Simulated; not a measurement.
# Pt2Br2, a composed functional: a self-consistent calculation at fixed positions

Program: an electronic-structure code (development build), plane waves with its own PAW datasets. The cell is a known structure type with other elements put in, then strained and with its atoms displaced. It was generated, and needn't be a real material.

## Input

Lengths are in Å, energies in eV and positions fractional. Keys for the starting density, mixing and convergence are left out.

```yaml
crystal:
  lattice:
    - [4.148444, 0.113555, 0.041449]
    - [1.916493, -5.509112, 0.053896]
    - [-0.043958, 0.025327, -4.350327]
  atoms:
    - { symbol: Pt, position: [0.406752, 0.232686, 0.747108] }
    - { symbol: Pt, position: [0.571835, 0.79119, 0.261505] }
    - { symbol: Br, position: [0.159281, 0.677062, 0.733705] }
    - { symbol: Br, position: [0.842407, 0.315779, 0.281199] }
kpoints:
  mp_grid: { grid: [3, 2, 3], shift: [0, 0, 0] }
magnetization:
  spin_polarized: false
scf:
  occupations: { method: fermi_dirac }
hamiltonian:
  pseudopotentials: { kind: paw }
  xc:
    exchange: pbe
    correlation: pbe
    exx: { coeff: 0.273, omega: 0.177 }
basis:
  ecutwfc: 420
```

## Result

The hybrid ran on the mesh above. Its free energy and density were then corrected to a 5×3×4 mesh, by adding the change that a PBE run showed between the two meshes.

- Free energy: -30617.1279 eV per cell, -7654.2820 eV per atom (its zero depends on the PAW datasets)
- Valence electrons: 50
- k-points at the start of the run: 10
- Spin: not polarised

Electrons near each atom are the smooth valence density's integral over a sphere (radii in Å: Pt 1.40, Br 1.40). The spheres may overlap, only waves up to 11 Å⁻¹ are summed, and the values aren't ionic charges.

| Atom | Electrons |
|---|---|
| Pt 1 | 16.63 |
| Pt 2 | 16.60 |
| Br 3 | 5.97 |
| Br 4 | 5.93 |

Long-wave Fourier components of the smooth valence density, as its integral over the cell times exp(-iG·r), in electrons:

| h k l | d, Å | Re | Im |
|---|---|---|---|
| 0 1 0 | 5.559 | 1.08 | -0.52 |
| 0 0 1 | 4.349 | -2.60 | 0.02 |
| 1 0 0 | 3.955 | -18.5 | -1.54 |
| 1 1 0 | 3.813 | -12.6 | 0.15 |
| 0 1 -1 | 3.447 | -17.5 | 1.65 |
| 0 1 1 | 3.405 | 17.7 | -2.29 |
| 1 0 -1 | 2.949 | -14.5 | -1.15 |
| 1 0 1 | 2.904 | 15.2 | 0.27 |
| 1 1 -1 | 2.901 | 20.6 | 0.55 |
| 1 -1 0 | 2.842 | 1.85 | 1.12 |
| 1 1 1 | 2.835 | -19.6 | 0.68 |
| 0 2 0 | 2.780 | -21.9 | 2.70 |
| 1 2 0 | 2.689 | 8.04 | -1.24 |
| 1 -1 -1 | 2.384 | -15.9 | -2.75 |

This state isn't known to be the ground state.
